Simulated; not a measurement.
# Zn2Tb2, PBE: a self-consistent calculation at fixed positions

Program: an electronic-structure code (development build), plane waves with its own PAW datasets. The cell matches entry 1539648 of the Crystallography Open Database, at 1.001 times its volume per atom.

## Input

Lengths are in Å, energies in eV and positions fractional. Keys for the starting density, mixing and convergence are left out.

```yaml
crystal:
  lattice:
    - [3.56749039, 3.56749039, 0.0]
    - [0.0, 3.56749039, 3.56749039]
    - [3.56749039, 0.0, 3.56749039]
  atoms:
    - { symbol: Zn, position: [0.25, 0.25, 0.25] }
    - { symbol: Zn, position: [0.75, 0.75, 0.75] }
    - { symbol: Tb, position: [0.0, 0.0, 0.0], spin: 6.0 }
    - { symbol: Tb, position: [0.5, 0.5, 0.5], spin: 6.0 }
kpoints:
  mp_grid: { grid: [5, 5, 5], shift: [0.0, 0.0, 0.0] }
magnetization:
  spin_polarized: true
scf:
  occupations: { method: fermi_dirac }
hamiltonian:
  pseudopotentials: { kind: paw }
  xc: pbe
basis:
  ecutwfc: 420
```

## Result

- Free energy: -26526.9801 eV per cell, -6631.7450 eV per atom (its zero depends on the PAW datasets)
- Energy extrapolated to zero smearing: -26526.7567 eV per cell
- Valence electrons: 62
- k-points at the start of the run: 63 (the crystal's symmetry wasn't imposed)
- Spin: collinear
- Total spin moment of the cell: about 12.4 μB

Electrons near each atom are the smooth valence density's integral over a sphere (radii in Å: Zn 1.40, Tb 1.40). The spheres may overlap, only waves up to 11 Å⁻¹ are summed, and the values aren't ionic charges. The spin moments are the program's own, from other spheres that don't overlap.

| Atom | Electrons | Spin moment, μB |
|---|---|---|
| Zn 1 | 11.26 | 0.03 |
| Zn 2 | 11.26 | 0.03 |
| Tb 3 | 16.83 | 5.93 |
| Tb 4 | 16.83 | 5.93 |

Long-wave Fourier components of the smooth valence density, as its integral over the cell times exp(-iG·r), in electrons:

| h k l | d, Å | Re | Im |
|---|---|---|---|
| 0 1 1 | 3.567 | 7.48 | 0.00 |
| 1 0 1 | 3.567 | 7.48 | 0.00 |
| 1 1 0 | 3.567 | 7.48 | 0.00 |
| 0 1 -1 | 2.523 | 34.9 | 0.00 |
| 1 0 -1 | 2.523 | 34.9 | 0.00 |
| 1 1 2 | 2.523 | 34.9 | 0.00 |
| 1 2 1 | 2.523 | 34.9 | 0.00 |
| 1 -1 0 | 2.523 | 34.9 | 0.00 |
| 2 1 1 | 2.523 | 34.9 | 0.00 |
| 0 0 2 | 2.060 | 3.13 | 0.00 |
| 0 2 0 | 2.060 | 3.13 | 0.00 |
| 2 0 0 | 2.060 | 3.13 | 0.00 |
| 2 2 2 | 2.060 | 3.13 | 0.00 |
| 0 2 2 | 1.784 | 24.4 | 0.00 |

This state isn't known to be the ground state. An open f shell has many self-consistent states, and a run often ends in a higher one.
